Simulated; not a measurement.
# Si2K2, a composed functional: a self-consistent calculation at fixed positions

Program: an electronic-structure code (development build), plane waves with its own PAW datasets. The cell is a known structure type with other elements put in, at an estimated volume. It was generated, and needn't be a real material.

## Input

Lengths are in Å, energies in eV and positions fractional. Keys for the starting density, mixing and convergence are left out.

```yaml
crystal:
  lattice:
    - [4.875516, 0.0, 0.0]
    - [2.437758, -5.803647, 0.0]
    - [0.0, 0.0, -3.957726]
  atoms:
    - { symbol: Si, position: [0.558, 0.884, 0.25] }
    - { symbol: Si, position: [0.442, 0.116, 0.75] }
    - { symbol: K, position: [0.858, 0.284, 0.25] }
    - { symbol: K, position: [0.142, 0.716, 0.75] }
kpoints:
  mp_grid: { grid: [4, 3, 5], shift: [0.0, 0.0, 0.5] }
magnetization:
  spin_polarized: false
scf:
  occupations: { method: fermi_dirac }
  lower_state_search: "off"
hamiltonian:
  pseudopotentials: { kind: paw }
  xc: { exchange: { rpbe: 0.45, slater: 0.55 }, correlation: pbe }
basis:
  ecutwfc: 420
```

## Result

- Free energy: -4239.5439 eV per cell, -1059.8860 eV per atom (its zero depends on the PAW datasets)
- Energy extrapolated to zero smearing: -4239.5136 eV per cell
- Valence electrons: 26
- k-points at the start of the run: 21
- Spin: not polarised

Electrons near each atom are the smooth valence density's integral over a sphere (radii in Å: Si 1.40, K 1.40). The spheres may overlap, only waves up to 11 Å⁻¹ are summed, and the values aren't ionic charges.

| Atom | Electrons |
|---|---|
| Si 1 | 3.22 |
| Si 2 | 3.22 |
| K 3 | 7.89 |
| K 4 | 7.89 |

Long-wave Fourier components of the smooth valence density, as its integral over the cell times exp(-iG·r), in electrons:

| h k l | d, Å | Re | Im |
|---|---|---|---|
| 0 1 0 | 5.804 | 1.26 | 0.00 |
| 1 0 0 | 4.495 | 3.98 | 0.00 |
| 1 1 0 | 4.495 | 3.97 | 0.00 |
| 0 1 1 | 3.270 | -8.81 | 0.00 |
| 0 1 -1 | 3.270 | 8.81 | 0.00 |
| 1 2 0 | 3.031 | -9.98 | 0.00 |
| 1 -1 0 | 3.031 | -9.98 | 0.00 |
| 1 0 1 | 2.970 | 8.58 | 0.00 |
| 1 0 -1 | 2.970 | -8.58 | 0.00 |
| 1 1 1 | 2.970 | -8.58 | 0.00 |
| 1 1 -1 | 2.970 | 8.58 | 0.00 |
| 0 2 0 | 2.902 | -8.71 | 0.00 |
| 2 1 0 | 2.438 | 8.84 | 0.00 |
| 1 2 1 | 2.406 | -4.17 | 0.00 |

This state isn't known to be the ground state.
